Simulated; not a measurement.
# Ir2P4, BLYP: a self-consistent calculation at fixed positions

Program: an electronic-structure code (development build), plane waves with its own PAW datasets. The cell is a known structure type with other elements put in, at an estimated volume. It was generated, and needn't be a real material.

## Input

Lengths are in Å, energies in eV and positions fractional. Keys for the starting density, mixing and convergence are left out.

```yaml
crystal:
  lattice:
    - [5.400624, 0.0, 0.0]
    - [0.0, 5.400624, 0.0]
    - [0.0, 0.0, 3.776475]
  atoms:
    - { symbol: Ir, position: [0.0, 0.0, 0.0] }
    - { symbol: Ir, position: [0.5, 0.5, 0.5] }
    - { symbol: P, position: [0.311, 0.311, 0.0] }
    - { symbol: P, position: [0.189, 0.811, 0.5] }
    - { symbol: P, position: [0.689, 0.689, 0.0] }
    - { symbol: P, position: [0.811, 0.189, 0.5] }
kpoints:
  mp_grid: { grid: [4, 4, 5], shift: [0.5, 0.5, 0.5] }
magnetization:
  spin_polarized: false
scf:
  occupations: { method: cold, width: 0.0319 }
  lower_state_search: "off"
hamiltonian:
  pseudopotentials: { kind: paw }
  xc: blyp
basis:
  ecutwfc: 420
```

## Result

- Free energy: -26960.9674 eV per cell, -4493.4946 eV per atom (its zero depends on the PAW datasets)
- Energy extrapolated to zero smearing: -26960.9668 eV per cell
- Valence electrons: 54
- k-points at the start of the run: 9
- Spin: not polarised

Electrons near each atom are the smooth valence density's integral over a sphere (radii in Å: Ir 1.40, P 1.39). The spheres may overlap, only waves up to 11 Å⁻¹ are summed, and the values aren't ionic charges.

| Atom | Electrons |
|---|---|
| Ir 1 | 16.35 |
| Ir 2 | 16.35 |
| P 3 | 4.68 |
| P 4 | 4.68 |
| P 5 | 4.68 |
| P 6 | 4.68 |

Long-wave Fourier components of the smooth valence density, as its integral over the cell times exp(-iG·r), in electrons:

| h k l | d, Å | Re | Im |
|---|---|---|---|
| 1 1 0 | 3.819 | 25.6 | 0.00 |
| 1 -1 0 | 3.819 | 25.6 | 0.00 |
| 0 1 1 | 3.095 | 17.7 | 0.00 |
| 0 1 -1 | 3.095 | 17.7 | 0.00 |
| 1 0 1 | 3.095 | 17.7 | 0.00 |
| 1 0 -1 | 3.095 | 17.7 | 0.00 |
| 0 2 0 | 2.700 | 13.8 | 0.00 |
| 2 0 0 | 2.700 | 13.8 | 0.00 |
| 1 1 1 | 2.685 | -4.47 | 0.00 |
| 1 1 -1 | 2.685 | -4.47 | 0.00 |
| 1 -1 1 | 2.685 | 4.47 | 0.00 |
| 1 -1 -1 | 2.685 | 4.47 | 0.00 |
| 1 2 0 | 2.415 | 2.48 | 0.00 |
| 1 -2 0 | 2.415 | -2.48 | 0.00 |

This state isn't known to be the ground state.
